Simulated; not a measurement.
# CsHgCl3, HSE06: a self-consistent calculation at fixed positions

Program: an electronic-structure code (development build), plane waves with its own PAW datasets. The cell is a known structure type with other elements put in, at an estimated volume, with no exact symmetry. It was generated, and needn't be a real material.

## Input

Lengths are in Å, energies in eV and positions fractional. Keys for the starting density, mixing and convergence are left out.

```yaml
crystal:
  lattice:
    - [5.30855812, 0.06691039, 0.01288476]
    - [0.06691039, 5.34811034, 0.00574279]
    - [0.01288476, 0.00574279, 5.24409878]
  atoms:
    - { symbol: Cs, position: [0.01554, 0.96656, 0.945271] }
    - { symbol: Hg, position: [0.508615, 0.518319, 0.521823] }
    - { symbol: Cl, position: [0.009624, 0.492238, 0.5051] }
    - { symbol: Cl, position: [0.508521, 0.983678, 0.476183] }
    - { symbol: Cl, position: [0.511873, 0.527832, 0.983931] }
kpoints:
  mp_grid: { grid: [2, 2, 2], shift: [0, 0, 0] }
magnetization:
  spin_polarized: false
scf:
  occupations: { method: cold, width: 0.0454 }
hamiltonian:
  pseudopotentials: { kind: paw }
  xc: hse06
basis:
  ecutwfc: 420
```

## Result

The hybrid ran on the mesh above. Its free energy and density were then corrected to a 4×4×4 mesh, by adding the change that a PBE run showed between the two meshes.

- Free energy: -22738.7551 eV per cell, -4547.7510 eV per atom (its zero depends on the PAW datasets)
- Valence electrons: 50
- k-points at the start of the run: 8
- Spin: not polarised

Electrons near each atom are the smooth valence density's integral over a sphere (radii in Å: Cs 1.40, Hg 1.40, Cl 1.28). The spheres may overlap, only waves up to 11 Å⁻¹ are summed, and the values aren't ionic charges.

| Atom | Electrons |
|---|---|
| Cs 1 | 6.69 |
| Hg 2 | 18.42 |
| Cl 3 | 6.25 |
| Cl 4 | 6.25 |
| Cl 5 | 6.29 |

Long-wave Fourier components of the smooth valence density, as its integral over the cell times exp(-iG·r), in electrons:

| h k l | d, Å | Re | Im |
|---|---|---|---|
| 0 1 0 | 5.347 | -16.4 | 4.53 |
| 1 0 0 | 5.307 | -16.4 | 0.70 |
| 0 0 1 | 5.244 | -16.5 | 4.24 |
| 1 1 0 | 3.815 | 13.9 | -3.31 |
| 0 1 1 | 3.748 | 13.2 | -2.12 |
| 0 1 -1 | 3.740 | 14.3 | 1.59 |
| 1 0 1 | 3.739 | 13.7 | -0.98 |
| 1 0 -1 | 3.721 | 13.6 | -0.59 |
| 1 -1 0 | 3.720 | 13.9 | 1.27 |
| 1 1 1 | 3.092 | 1.66 | 5.31 |
| 1 1 -1 | 3.078 | 1.11 | -1.87 |
| 1 -1 1 | 3.037 | 1.19 | 1.26 |
| 1 -1 -1 | 3.031 | 0.70 | -5.72 |
| 0 2 0 | 2.673 | 21.6 | -1.78 |

This state isn't known to be the ground state.
